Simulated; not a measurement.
# Os2Si2Sm, PBE +U: a self-consistent calculation at fixed positions

Program: an electronic-structure code (development build), plane waves with its own PAW datasets. The cell is strained, with displaced atoms. It was generated, and needn't be a real material.

## Input

Lengths are in Å, energies in eV and positions fractional. Keys for the starting density, mixing and convergence are left out.

```yaml
crystal:
  lattice:
    - [-0.000369, 4.122082, 0.017164]
    - [4.131844, -0.000369, -0.007735]
    - [2.074884, 2.040561, -4.880649]
  atoms:
    - { symbol: Os, position: [0.769493, 0.257324, 0.500854], spin: 2.0 }
    - { symbol: Os, position: [0.286541, 0.786048, 0.489747], spin: 2.0 }
    - { symbol: Si, position: [0.374105, 0.376434, 0.255394] }
    - { symbol: Si, position: [0.626612, 0.631586, 0.775735] }
    - { symbol: Sm, position: [0.029821, 0.001918, 0.982201], spin: 5.0 }
kpoints:
  mp_grid: { grid: [5, 5, 4], shift: [0.0, 0.5, 0.0] }
magnetization:
  spin_polarized: true
scf:
  occupations: { method: fermi_dirac }
hamiltonian:
  pseudopotentials: { kind: paw }
  xc: pbe
  hubbard:
    projectors: all-electron-ortho-atomic
    sites:
      - { species: Os, l: d, u_eff: 2.61 }
      - { species: Sm, l: f, u_eff: 2.99 }
basis:
  ecutwfc: 420
```

## Result

- Free energy: -32281.9133 eV per cell, -6456.3827 eV per atom (its zero depends on the PAW datasets)
- Energy extrapolated to zero smearing: -32281.8425 eV per cell
- Valence electrons: 56
- k-points at the start of the run: 51
- Spin: collinear
- Total spin moment of the cell: about 5.5 μB

Electrons near each atom are the smooth valence density's integral over a sphere (radii in Å: Os 1.40, Si 1.40, Sm 1.40). The spheres may overlap, only waves up to 11 Å⁻¹ are summed, and the values aren't ionic charges. The spin moments are the program's own, from other spheres that don't overlap.

| Atom | Electrons | Spin moment, μB |
|---|---|---|
| Os 1 | 15.16 | -0.04 |
| Os 2 | 15.18 | -0.04 |
| Si 3 | 4.29 | 0.00 |
| Si 4 | 3.96 | 0.00 |
| Sm 5 | 13.77 | 5.38 |

Long-wave Fourier components of the smooth valence density, as the integral over the cell of the density times exp(-iG·r), in electrons:

| h k l | d, Å | Re | Im |
|---|---|---|---|
| 0 0 1 | 4.885 | -13.2 | 0.57 |
| 0 1 1 | 3.811 | 6.55 | 1.55 |
| 1 0 0 | 3.809 | 6.66 | -1.77 |
| 0 1 0 | 3.800 | 10.1 | -0.34 |
| 1 0 1 | 3.787 | 8.20 | -0.58 |
| 1 -1 0 | 2.918 | -7.39 | -0.72 |
| 1 1 1 | 2.918 | -6.52 | 3.99 |
| 1 0 -1 | 2.566 | 9.16 | -2.34 |
| 0 1 2 | 2.562 | 8.21 | 1.35 |
| 0 1 -1 | 2.553 | 6.19 | -0.52 |
| 1 0 2 | 2.545 | 8.22 | 0.10 |
| 1 -1 -1 | 2.515 | 21.7 | -3.02 |
| 1 1 0 | 2.509 | 20.8 | -5.89 |
| 1 1 2 | 2.502 | 21.4 | -3.58 |

This state isn't known to be the ground state. An open f shell has many self-consistent states, and a run often ends in a higher one.
